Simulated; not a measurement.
# Y4Hg2Ge4C2, PBE: a self-consistent calculation at fixed positions

Program: an electronic-structure code (development build), plane waves with its own PAW datasets. The cell is a known structure type with other elements put in, then strained and with its atoms displaced. It was generated, and needn't be a real material.

## Input

Lengths are in Å, energies in eV and positions fractional. Keys for the starting density, mixing and convergence are left out.

```yaml
crystal:
  lattice:
    - [7.143343, -0.009673, 0.004572]
    - [-0.009673, 7.158577, 0.062015]
    - [0.002759, 0.037429, 4.299074]
  atoms:
    - { symbol: "Y", position: [0.182287, 0.672045, 0.495163] }
    - { symbol: "Y", position: [0.323234, 0.179783, 0.507692] }
    - { symbol: "Y", position: [0.824872, 0.324747, 0.512988] }
    - { symbol: "Y", position: [0.669579, 0.819443, 0.499249] }
    - { symbol: Hg, position: [0.996115, 0.997966, 0.003673] }
    - { symbol: Hg, position: [0.504255, 0.498981, 0.995609] }
    - { symbol: Ge, position: [0.626753, 0.125138, 0.017851] }
    - { symbol: Ge, position: [0.868011, 0.624827, 0.994667] }
    - { symbol: Ge, position: [0.364899, 0.872488, 0.00685] }
    - { symbol: Ge, position: [0.128432, 0.371375, 0.007191] }
    - { symbol: C, position: [0.997008, 0.000144, 0.48747] }
    - { symbol: C, position: [0.498524, 0.498467, 0.503558] }
kpoints:
  mp_grid: { grid: [3, 3, 4], shift: [0.0, 0.0, 0.0] }
magnetization:
  spin_polarized: false
scf:
  occupations: { method: fermi_dirac }
  lower_state_search: "off"
hamiltonian:
  pseudopotentials: { kind: paw }
  xc: pbe
basis:
  ecutwfc: 420
```

## Result

- Free energy: -60704.7565 eV per cell, -5058.7297 eV per atom (its zero depends on the PAW datasets)
- Energy extrapolated to zero smearing: -60704.6829 eV per cell
- Valence electrons: 148
- k-points at the start of the run: 19
- Spin: not polarised

Electrons near each atom are the smooth valence density's integral over a sphere (radii in Å: Y 1.40, Hg 1.40, Ge 1.40, C 1.06). The spheres may overlap, only waves up to 11 Å⁻¹ are summed, and the values aren't ionic charges.

| Atom | Electrons |
|---|---|
| Y 1 | 8.97 |
| Y 2 | 8.96 |
| Y 3 | 8.95 |
| Y 4 | 8.95 |
| Hg 5 | 18.83 |
| Hg 6 | 18.84 |
| Ge 7 | 13.07 |
| Ge 8 | 13.08 |
| Ge 9 | 13.08 |
| Ge 10 | 13.08 |
| C 11 | 3.66 |
| C 12 | 3.69 |

Long-wave Fourier components of the smooth valence density, as its integral over the cell times exp(-iG·r), in electrons:

| h k l | d, Å | Re | Im |
|---|---|---|---|
| 0 1 0 | 7.158 | -0.65 | -0.07 |
| 1 0 0 | 7.143 | -0.49 | 0.32 |
| 1 -1 0 | 5.063 | 10.6 | -0.01 |
| 1 1 0 | 5.049 | 10.6 | -0.65 |
| 0 0 1 | 4.299 | 41.0 | -1.32 |
| 0 1 1 | 3.714 | 0.34 | -2.02 |
| 1 0 1 | 3.685 | 0.09 | 0.81 |
| 1 0 -1 | 3.681 | 1.01 | 0.65 |
| 0 1 -1 | 3.657 | 0.63 | 2.25 |
| 0 2 0 | 3.579 | 17.8 | 0.39 |
| 2 0 0 | 3.572 | 15.8 | 0.02 |
| 1 -1 -1 | 3.295 | 5.52 | -2.61 |
| 1 1 1 | 3.295 | 7.92 | -0.10 |
| 1 -1 1 | 3.259 | 7.57 | 0.10 |

This state isn't known to be the ground state.
